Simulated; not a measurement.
# Mn2Li4O6, r2SCAN: a self-consistent calculation at fixed positions

Program: an electronic-structure code (development build), plane waves with its own PAW datasets. The cell matches entry 1514067 of the Crystallography Open Database, at 1.007 times its volume per atom.

## Input

Lengths are in Å, energies in eV and positions fractional. Keys for the starting density, mixing and convergence are left out.

```yaml
crystal:
  lattice:
    - [2.46389249, 4.26303965, 0.0]
    - [2.46389249, -4.26303965, 0.0]
    - [1.66561678, 0.0, -4.73688556]
  atoms:
    - { symbol: Mn, position: [0.1663, 0.8337, 0.0] }
    - { symbol: Mn, position: [0.8337, 0.1663, 0.0] }
    - { symbol: Li, position: [0.5, 0.5, 0.0] }
    - { symbol: Li, position: [0.0, 0.0, 0.5] }
    - { symbol: Li, position: [0.656, 0.344, 0.5] }
    - { symbol: Li, position: [0.344, 0.656, 0.5] }
    - { symbol: O, position: [0.2178, 0.2178, 0.7747] }
    - { symbol: O, position: [0.7822, 0.7822, 0.2253] }
    - { symbol: O, position: [0.5757, 0.9317, 0.7763] }
    - { symbol: O, position: [0.0683, 0.4243, 0.2237] }
    - { symbol: O, position: [0.4243, 0.0683, 0.2237] }
    - { symbol: O, position: [0.9317, 0.5757, 0.7763] }
kpoints:
  mp_grid: { grid: [5, 5, 4], shift: [0.5, 0.5, 0.0] }
magnetization:
  spin_polarized: false
scf:
  occupations: { method: fermi_dirac, width: 0.0519 }
  lower_state_search: "off"
hamiltonian:
  pseudopotentials: { kind: paw }
  xc: r2scan
basis:
  ecutwfc: 500
```

## Result

- Free energy: -12046.9140 eV per cell, -1003.9095 eV per atom (its zero depends on the PAW datasets)
- Energy extrapolated to zero smearing: -12046.8819 eV per cell
- Valence electrons: 78
- k-points at the start of the run: 33
- Spin: not polarised

Electrons near each atom are the smooth valence density's integral over a sphere (radii in Å: Mn 1.40, Li 1.40, O 0.95). The spheres may overlap, only waves up to 11 Å⁻¹ are summed, and the values aren't ionic charges.

| Atom | Electrons |
|---|---|
| Mn 1 | 15.91 |
| Mn 2 | 15.91 |
| Li 3 | 3.71 |
| Li 4 | 3.46 |
| Li 5 | 3.39 |
| Li 6 | 3.39 |
| O 7 | 5.76 |
| O 8 | 5.76 |
| O 9 | 5.74 |
| O 10 | 5.74 |
| O 11 | 5.74 |
| O 12 | 5.74 |

Long-wave Fourier components of the smooth valence density, as its integral over the cell times exp(-iG·r), in electrons:

| h k l | d, Å | Re | Im |
|---|---|---|---|
| 0 0 1 | 4.737 | 25.6 | 0.00 |
| 1 -1 0 | 4.263 | -11.7 | 0.00 |
| 1 0 0 | 4.082 | 11.8 | 0.00 |
| 0 1 0 | 4.082 | 11.8 | 0.00 |
| 1 0 1 | 3.664 | 10.9 | 0.00 |
| 0 1 1 | 3.664 | 10.9 | 0.00 |
| 1 -1 1 | 3.169 | -9.41 | 0.00 |
| 1 -1 -1 | 3.169 | -9.41 | 0.00 |
| 1 0 -1 | 2.724 | 7.42 | 0.00 |
| 0 1 -1 | 2.724 | 7.42 | 0.00 |
| 1 1 1 | 2.430 | 13.1 | 0.00 |
| 1 -2 0 | 2.425 | -13.2 | 0.00 |
| 2 -1 0 | 2.425 | -13.2 | 0.00 |
| 1 0 2 | 2.370 | 5.39 | 0.00 |

This state isn't known to be the ground state.
